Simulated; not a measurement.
# W2Fe2O8, PBE +U: a self-consistent calculation at fixed positions

Program: an electronic-structure code (development build), plane waves with its own PAW datasets. The cell matches entry 1568792 of the Crystallography Open Database, at 1.001 times its volume per atom.

## Input

Lengths are in Å, energies in eV and positions fractional. Keys for the starting density, mixing and convergence are left out.

```yaml
crystal:
  lattice:
    - [4.93447743, 0.0, 0.0]
    - [0.0, 5.72607519, 0.0]
    - [-0.00741204, 0.0, 4.95503309]
  atoms:
    - { symbol: W, position: [0.0, 0.17719, 0.25] }
    - { symbol: W, position: [0.0, 0.82281, 0.75] }
    - { symbol: Fe, position: [0.5, 0.32171, 0.75] }
    - { symbol: Fe, position: [0.5, 0.67829, 0.25] }
    - { symbol: O, position: [0.1518, 0.1974, 0.8882] }
    - { symbol: O, position: [0.8482, 0.1974, 0.6118] }
    - { symbol: O, position: [0.8482, 0.8026, 0.1118] }
    - { symbol: O, position: [0.1518, 0.8026, 0.3882] }
    - { symbol: O, position: [0.22834, 0.28754, 0.29937] }
    - { symbol: O, position: [0.77166, 0.28754, 0.20063] }
    - { symbol: O, position: [0.77166, 0.71246, 0.70063] }
    - { symbol: O, position: [0.22834, 0.71246, 0.79937] }
kpoints:
  mp_grid: { grid: [4, 3, 4], shift: [0.0, 0.0, 0.5] }
magnetization:
  spin_polarized: true
scf:
  occupations: { method: gaussian, width: 0.0388 }
hamiltonian:
  pseudopotentials: { kind: paw }
  xc: pbe
  hubbard:
    projectors: all-electron-ortho-atomic
    sites: [{ species: W, l: d, u_eff: 3.73 }]
basis:
  ecutwfc: 420
```

## Result

- Free energy: -34211.2657 eV per cell, -2850.9388 eV per atom (its zero depends on the PAW datasets)
- Energy extrapolated to zero smearing: -34211.2654 eV per cell
- Valence electrons: 108
- k-points at the start of the run: 16
- Spin: collinear
- Total spin moment of the cell: about 8.0 μB

Electrons near each atom are the smooth valence density's integral over a sphere (radii in Å: W 1.40, Fe 1.40, O 0.95). The spheres may overlap, only waves up to 11 Å⁻¹ are summed, and the values aren't ionic charges. The spin moments are the program's own, from other spheres that don't overlap.

| Atom | Electrons | Spin moment, μB |
|---|---|---|
| W 1 | 18.26 | 0.01 |
| W 2 | 18.26 | 0.01 |
| Fe 3 | 15.22 | 3.08 |
| Fe 4 | 15.22 | 3.08 |
| O 5 | 5.77 | 0.18 |
| O 6 | 5.77 | 0.18 |
| O 7 | 5.77 | 0.18 |
| O 8 | 5.77 | 0.18 |
| O 9 | 6.94 | 0.03 |
| O 10 | 6.94 | 0.03 |
| O 11 | 6.94 | 0.03 |
| O 12 | 6.94 | 0.03 |

Long-wave Fourier components of the smooth valence density, as the integral over the cell of the density times exp(-iG·r), in electrons:

| h k l | d, Å | Re | Im |
|---|---|---|---|
| 0 1 0 | 5.726 | -0.32 | 0.00 |
| 1 0 0 | 4.934 | 9.12 | 0.00 |
| 0 1 1 | 3.747 | 0.51 | 0.00 |
| 0 1 -1 | 3.747 | -0.51 | 0.00 |
| 1 1 0 | 3.738 | 21.9 | 0.00 |
| 1 -1 0 | 3.738 | 21.9 | 0.00 |
| 1 1 -1 | 2.986 | 23.8 | 0.00 |
| 1 -1 -1 | 2.986 | -23.8 | 0.00 |
| 1 1 1 | 2.982 | -34.6 | 0.00 |
| 1 -1 1 | 2.982 | 34.6 | 0.00 |
| 0 2 0 | 2.863 | -51.5 | 0.00 |
| 0 2 1 | 2.479 | -12.2 | 0.00 |
| 0 2 -1 | 2.479 | 12.2 | 0.00 |
| 0 0 2 | 2.478 | -42.0 | 0.00 |

This state isn't known to be the ground state.
